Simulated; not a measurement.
# DyF3, a composed functional: a self-consistent calculation at fixed positions

Program: an electronic-structure code (development build), plane waves with its own PAW datasets. The cell is a known structure type with other elements put in, at an estimated volume. It was generated, and needn't be a real material.

## Input

Lengths are in Å, energies in eV and positions fractional. Keys for the starting density, mixing and convergence are left out.

```yaml
crystal:
  lattice:
    - [3.828864, 0.0, 0.0]
    - [0.0, 3.828864, 0.0]
    - [0.0, 0.0, 3.828864]
  atoms:
    - { symbol: Dy, position: [0.0, 0.0, 0.0] }
    - { symbol: F, position: [0.0, 0.5, 0.5] }
    - { symbol: F, position: [0.5, 0.0, 0.5] }
    - { symbol: F, position: [0.5, 0.5, 0.0] }
kpoints:
  mp_grid: { grid: [5, 5, 5], shift: [0.5, 0.5, 0.5] }
magnetization:
  spin_polarized: false
scf:
  occupations: { method: fermi_dirac, width: 0.0104 }
  lower_state_search: standard
hamiltonian:
  pseudopotentials: { kind: paw }
  xc: { exchange: r2scan, correlation: pbe }
basis:
  ecutwfc: 500
```

## Result

- Free energy: -13046.3244 eV per cell, -3261.5811 eV per atom (its zero depends on the PAW datasets)
- Energy extrapolated to zero smearing: -13046.3155 eV per cell
- Valence electrons: 41
- k-points at the start of the run: 63 (the crystal's symmetry wasn't imposed)
- Spin: not polarised

Electrons near each atom are the smooth valence density's integral over a sphere (radii in Å: Dy 1.40, F 0.96). The spheres may overlap, only waves up to 11 Å⁻¹ are summed, and the values aren't ionic charges.

| Atom | Electrons |
|---|---|
| Dy 1 | 17.27 |
| F 2 | 6.70 |
| F 3 | 6.70 |
| F 4 | 6.70 |

Long-wave Fourier components of the smooth valence density, as the integral over the cell of the density times exp(-iG·r), in electrons:

| h k l | d, Å | Re | Im |
|---|---|---|---|
| 0 0 1 | 3.829 | 8.07 | 0.00 |
| 0 1 0 | 3.829 | 8.07 | 0.00 |
| 1 0 0 | 3.829 | 8.07 | 0.00 |
| 0 1 1 | 2.707 | 6.43 | 0.00 |
| 0 1 -1 | 2.707 | 6.43 | 0.00 |
| 1 0 1 | 2.707 | 6.43 | 0.00 |
| 1 0 -1 | 2.707 | 6.43 | 0.00 |
| 1 1 0 | 2.707 | 6.43 | 0.00 |
| 1 -1 0 | 2.707 | 6.43 | 0.00 |
| 1 1 1 | 2.211 | 23.0 | 0.00 |
| 1 1 -1 | 2.211 | 23.0 | 0.00 |
| 1 -1 1 | 2.211 | 23.0 | 0.00 |
| 1 -1 -1 | 2.211 | 23.0 | 0.00 |
| 0 0 2 | 1.914 | 19.5 | 0.00 |

This state isn't known to be the ground state. Spin polarisation was switched off, and a magnetic state may lie much lower.
